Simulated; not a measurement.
# Si4Cu4Lu4, r2SCAN: a self-consistent calculation at fixed positions

Program: an electronic-structure code (development build), plane waves with its own PAW datasets. The cell is a slab in vacuum. It was generated, and needn't be a real material.

## Input

Lengths are in Å, energies in eV and positions fractional. Keys for the starting density, mixing and convergence are left out.

```yaml
crystal:
  lattice:
    - [4.122389, 0.0, 0.0]
    - [0.025435, 7.114689, 0.0]
    - [0.0, 0.0, 17.09732]
  atoms:
    - { symbol: Si, position: [0.546938, 0.76404, 0.10424] }
    - { symbol: Si, position: [0.033244, 0.779051, 0.308976] }
    - { symbol: Si, position: [0.053924, 0.267986, 0.168737] }
    - { symbol: Si, position: [0.519938, 0.288748, 0.378364] }
    - { symbol: Cu, position: [0.568239, 0.260603, 0.103354] }
    - { symbol: Cu, position: [0.042269, 0.279926, 0.308251] }
    - { symbol: Cu, position: [0.061659, 0.769484, 0.170964] }
    - { symbol: Cu, position: [0.534175, 0.791673, 0.378268] }
    - { symbol: Lu, position: [0.078704, 0.002631, 0.036139] }
    - { symbol: Lu, position: [0.545318, 0.030508, 0.24114] }
    - { symbol: Lu, position: [0.074165, 0.509259, 0.033289] }
    - { symbol: Lu, position: [0.545638, 0.524627, 0.240293] }
kpoints:
  mp_grid: { grid: [5, 3, 1], shift: [0.5, 0.0, 0.0] }
magnetization:
  spin_polarized: false
scf:
  occupations: { method: fermi_dirac }
  lower_state_search: "off"
hamiltonian:
  pseudopotentials: { kind: paw }
  xc: r2scan
basis:
  ecutwfc: 500
```

## Result

- Free energy: -88055.7637 eV per cell, -7337.9803 eV per atom (its zero depends on the PAW datasets)
- Energy extrapolated to zero smearing: -88055.6343 eV per cell
- Valence electrons: 192
- k-points at the start of the run: 8
- Spin: not polarised

Electrons near each atom are the smooth valence density's integral over a sphere (radii in Å: Si 1.40, Cu 1.40, Lu 1.40). The spheres may overlap, only waves up to 11 Å⁻¹ are summed, and the values aren't ionic charges.

| Atom | Electrons |
|---|---|
| Si 1 | 3.47 |
| Si 2 | 3.37 |
| Si 3 | 3.56 |
| Si 4 | 3.06 |
| Cu 5 | 18.75 |
| Cu 6 | 18.75 |
| Cu 7 | 18.92 |
| Cu 8 | 18.37 |
| Lu 9 | 22.76 |
| Lu 10 | 22.87 |
| Lu 11 | 22.73 |
| Lu 12 | 22.87 |

Long-wave Fourier components of the smooth valence density, as its integral over the cell times exp(-iG·r), in electrons:

| h k l | d, Å | Re | Im |
|---|---|---|---|
| 0 0 1 | 17.097 | 55.2 | -130 |
| 0 0 2 | 8.549 | -25.4 | -28.5 |
| 0 1 0 | 7.115 | 1.90 | -0.38 |
| 0 1 1 | 6.569 | -2.13 | -10.4 |
| 0 1 -1 | 6.569 | -1.50 | -7.55 |
| 0 0 3 | 5.699 | 30.9 | -7.09 |
| 0 1 2 | 5.468 | -5.35 | 1.72 |
| 0 1 -2 | 5.468 | 6.87 | -0.05 |
| 0 1 3 | 4.448 | 1.87 | -15.5 |
| 0 1 -3 | 4.448 | -5.12 | -7.47 |
| 0 0 4 | 4.274 | 25.0 | -31.7 |
| 1 0 0 | 4.122 | -3.11 | -7.52 |
| 1 0 1 | 4.008 | 36.5 | 5.87 |
| 1 0 -1 | 4.008 | 29.0 | -36.6 |

This state isn't known to be the ground state.
